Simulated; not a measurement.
# Yb4Fe8, PBE: a self-consistent calculation at fixed positions

Program: an electronic-structure code (development build), plane waves with its own PAW datasets. The cell is a known structure type with other elements put in, at an estimated volume. It was generated, and needn't be a real material.

## Input

Lengths are in Å, energies in eV and positions fractional. Keys for the starting density, mixing and convergence are left out.

```yaml
crystal:
  lattice:
    - [3.72562083, 7.45124165, 3.72562083]
    - [3.72562083, 0.0, 3.72562083]
    - [-3.72562083, 0.0, 3.72562083]
  atoms:
    - { symbol: Yb, position: [0.0, 0.0, 0.0] }
    - { symbol: Yb, position: [0.5, 0.0, 0.5] }
    - { symbol: Yb, position: [0.25, 0.25, 0.0] }
    - { symbol: Yb, position: [0.75, 0.25, 0.5] }
    - { symbol: Fe, position: [0.125, 0.625, 0.5] }
    - { symbol: Fe, position: [0.625, 0.625, 0.0] }
    - { symbol: Fe, position: [0.375, 0.625, 0.75] }
    - { symbol: Fe, position: [0.875, 0.625, 0.25] }
    - { symbol: Fe, position: [0.375, 0.625, 0.25] }
    - { symbol: Fe, position: [0.875, 0.625, 0.75] }
    - { symbol: Fe, position: [0.125, 0.125, 0.5] }
    - { symbol: Fe, position: [0.625, 0.125, 0.0] }
kpoints:
  mp_grid: { grid: [3, 4, 4], shift: [0.5, 0.0, 0.5] }
magnetization:
  spin_polarized: true
scf:
  occupations: { method: methfessel_paxton, width: 0.1407 }
hamiltonian:
  pseudopotentials: { kind: paw }
  xc: pbe
basis:
  ecutwfc: 420
```

## Result

- Free energy: -91022.3575 eV per cell, -7585.1965 eV per atom (its zero depends on the PAW datasets)
- Energy extrapolated to zero smearing: -91022.3688 eV per cell
- Valence electrons: 224
- k-points at the start of the run: 14
- Spin: collinear

Electrons near each atom are the smooth valence density's integral over a sphere (radii in Å: Yb 1.40, Fe 1.40). The spheres may overlap, only waves up to 11 Å⁻¹ are summed, and the values aren't ionic charges. The spin moments are the program's own, from other spheres that don't overlap.

| Atom | Electrons | Spin moment, μB |
|---|---|---|
| Yb 1 | 22.15 | 0.13 |
| Yb 2 | 22.15 | 0.13 |
| Yb 3 | 22.15 | 0.13 |
| Yb 4 | 22.15 | 0.13 |
| Fe 5 | 15.53 | 2.38 |
| Fe 6 | 15.53 | 2.38 |
| Fe 7 | 15.53 | 2.36 |
| Fe 8 | 15.53 | 2.36 |
| Fe 9 | 15.53 | 2.36 |
| Fe 10 | 15.53 | 2.36 |
| Fe 11 | 15.53 | 2.37 |
| Fe 12 | 15.53 | 2.37 |

Long-wave Fourier components of the smooth valence density, as its integral over the cell times exp(-iG·r), in electrons:

| h k l | d, Å | Re | Im |
|---|---|---|---|
| 1 0 -1 | 4.302 | 0.94 | -0.94 |
| 2 1 0 | 4.302 | 0.94 | 0.94 |
| 0 1 0 | 4.302 | 0.94 | -0.94 |
| 1 0 1 | 4.302 | 0.94 | -0.94 |
| 0 0 2 | 2.634 | 60.4 | 0.00 |
| 2 2 0 | 2.634 | 60.4 | 0.00 |
| 1 -1 -1 | 2.634 | 60.4 | 0.00 |
| 3 1 1 | 2.634 | 60.4 | 0.00 |
| 3 1 -1 | 2.634 | 60.4 | 0.00 |
| 1 -1 1 | 2.634 | 60.4 | 0.00 |
| 0 1 2 | 2.247 | 52.9 | -52.9 |
| 0 1 -2 | 2.247 | 52.9 | -52.9 |
| 1 2 1 | 2.247 | 52.9 | 52.9 |
| 1 2 -1 | 2.247 | 52.9 | 52.9 |

This state isn't known to be the ground state.
